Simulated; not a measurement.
# Sb2Ho6Fe, PBE: a self-consistent calculation at fixed positions

Program: an electronic-structure code (development build), plane waves with its own PAW datasets. The cell is disordered. It was generated, and needn't be a real material.

## Input

Lengths are in Å, energies in eV and positions fractional. Keys for the starting density, mixing and convergence are left out.

```yaml
crystal:
  lattice:
    - [6.802293, -1.050742, -0.857448]
    - [-0.358575, 5.623418, -0.626798]
    - [0.52921, 0.152212, 6.795735]
  atoms:
    - { symbol: Sb, position: [0.454772, 0.794965, 0.0457] }
    - { symbol: Sb, position: [0.452539, 0.339545, 0.115383] }
    - { symbol: Ho, position: [0.025321, 0.583768, 0.537914] }
    - { symbol: Ho, position: [0.685851, 0.106196, 0.389207] }
    - { symbol: Ho, position: [0.849693, 0.506452, 0.971987] }
    - { symbol: Fe, position: [0.833335, 0.938941, 0.75682] }
    - { symbol: Ho, position: [0.49911, 0.580232, 0.529776] }
    - { symbol: Ho, position: [0.347817, 0.068841, 0.716419] }
    - { symbol: Ho, position: [0.103707, 0.0008, 0.229949] }
kpoints:
  mp_grid: { grid: [3, 3, 3], shift: [0.5, 0.5, 0.5] }
magnetization:
  spin_polarized: false
scf:
  occupations: { method: fermi_dirac }
  lower_state_search: "off"
hamiltonian:
  pseudopotentials: { kind: paw }
  xc: pbe
basis:
  ecutwfc: 420
```

## Result

- Free energy: -85350.0945 eV per cell, -9483.3438 eV per atom (its zero depends on the PAW datasets)
- Energy extrapolated to zero smearing: -85348.0826 eV per cell
- Valence electrons: 172
- k-points at the start of the run: 14
- Spin: not polarised

Electrons near each atom are the smooth valence density's integral over a sphere (radii in Å: Sb 1.40, Ho 1.40, Fe 1.40). The spheres may overlap, only waves up to 11 Å⁻¹ are summed, and the values aren't ionic charges.

| Atom | Electrons |
|---|---|
| Sb 1 | 13.23 |
| Sb 2 | 13.41 |
| Ho 3 | 18.99 |
| Ho 4 | 19.07 |
| Ho 5 | 18.93 |
| Fe 6 | 15.22 |
| Ho 7 | 19.03 |
| Ho 8 | 19.01 |
| Ho 9 | 18.97 |

Long-wave Fourier components of the smooth valence density, as its integral over the cell times exp(-iG·r), in electrons:

| h k l | d, Å | Re | Im |
|---|---|---|---|
| 1 0 0 | 6.781 | -10.5 | 8.03 |
| 0 0 1 | 6.771 | -11.1 | 1.23 |
| 0 1 0 | 5.526 | 9.44 | 6.52 |
| 1 0 -1 | 4.970 | 3.68 | -0.91 |
| 1 -1 0 | 4.790 | -1.37 | -20.4 |
| 1 0 1 | 4.631 | -3.43 | 2.02 |
| 0 1 -1 | 4.521 | 11.9 | 0.82 |
| 0 1 1 | 4.076 | -11.7 | -5.65 |
| 1 -1 1 | 3.989 | 8.85 | -17.6 |
| 1 1 0 | 3.910 | -0.54 | 0.23 |
| 1 -1 -1 | 3.837 | 3.25 | -12.6 |
| 1 1 -1 | 3.569 | -7.57 | 2.60 |
| 2 0 0 | 3.390 | 22.9 | 20.0 |
| 0 0 2 | 3.386 | 12.7 | -16.2 |

This state isn't known to be the ground state.
